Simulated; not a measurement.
# Al2W2O8, PBE: a self-consistent calculation at fixed positions

Program: an electronic-structure code (development build), plane waves with its own PAW datasets. The cell is strained, with displaced atoms. It was generated, and needn't be a real material.

## Input

Lengths are in Å, energies in eV and positions fractional. Keys for the starting density, mixing and convergence are left out.

```yaml
crystal:
  lattice:
    - [4.64034, 2.89922, -0.011326]
    - [4.610134, -2.851204, 0.010065]
    - [0.185712, 0.017974, -4.587844]
  atoms:
    - { symbol: Al, position: [0.261217, 0.306363, 0.507397] }
    - { symbol: Al, position: [0.739622, 0.753639, 0.498131] }
    - { symbol: W, position: [0.787151, 0.231917, 0.987683] }
    - { symbol: W, position: [0.254623, 0.746183, 0.004034] }
    - { symbol: O, position: [0.420573, 0.885605, 0.63269] }
    - { symbol: O, position: [0.042271, 0.641672, 0.258785] }
    - { symbol: O, position: [0.608792, 0.089422, 0.317712] }
    - { symbol: O, position: [0.966339, 0.382415, 0.651906] }
    - { symbol: O, position: [0.12334, 0.129587, 0.236335] }
    - { symbol: O, position: [0.885939, 0.879894, 0.760854] }
    - { symbol: O, position: [0.442829, 0.388792, 0.800288] }
    - { symbol: O, position: [0.597748, 0.550162, 0.162551] }
kpoints:
  mp_grid: { grid: [4, 4, 4], shift: [0.5, 0.5, 0.5] }
magnetization:
  spin_polarized: false
scf:
  occupations: { method: fermi_dirac }
  lower_state_search: "off"
hamiltonian:
  pseudopotentials: { kind: paw }
  xc: pbe
basis:
  ecutwfc: 420
```

## Result

- Free energy: -26388.8358 eV per cell, -2199.0696 eV per atom (its zero depends on the PAW datasets)
- Energy extrapolated to zero smearing: -26388.8096 eV per cell
- Valence electrons: 82
- k-points at the start of the run: 32
- Spin: not polarised

Electrons near each atom are the smooth valence density's integral over a sphere (radii in Å: Al 1.40, W 1.40, O 0.95). The spheres may overlap, only waves up to 11 Å⁻¹ are summed, and the values aren't ionic charges.

| Atom | Electrons |
|---|---|
| Al 1 | 4.25 |
| Al 2 | 4.67 |
| W 3 | 13.26 |
| W 4 | 13.07 |
| O 5 | 5.81 |
| O 6 | 5.86 |
| O 7 | 5.81 |
| O 8 | 5.90 |
| O 9 | 5.69 |
| O 10 | 5.78 |
| O 11 | 5.89 |
| O 12 | 5.99 |

Long-wave Fourier components of the smooth valence density, as its integral over the cell times exp(-iG·r), in electrons:

| h k l | d, Å | Re | Im |
|---|---|---|---|
| 1 0 0 | 4.905 | 2.03 | 1.25 |
| 0 1 0 | 4.860 | 0.35 | -0.64 |
| 1 1 0 | 4.621 | 14.9 | 0.14 |
| 0 0 1 | 4.588 | 13.4 | -0.67 |
| 1 0 1 | 3.398 | -0.62 | -0.77 |
| 0 1 1 | 3.361 | -4.06 | 0.05 |
| 1 1 1 | 3.324 | 21.1 | 1.71 |
| 0 1 -1 | 3.312 | -3.85 | 0.68 |
| 1 0 -1 | 3.305 | 1.14 | 1.36 |
| 1 1 -1 | 3.192 | 23.5 | 0.77 |
| 1 -1 0 | 2.875 | -11.5 | 1.28 |
| 2 1 0 | 2.727 | -8.46 | 0.59 |
| 1 2 0 | 2.704 | -6.05 | 0.96 |
| 2 0 0 | 2.452 | 4.00 | 0.71 |

This state isn't known to be the ground state.
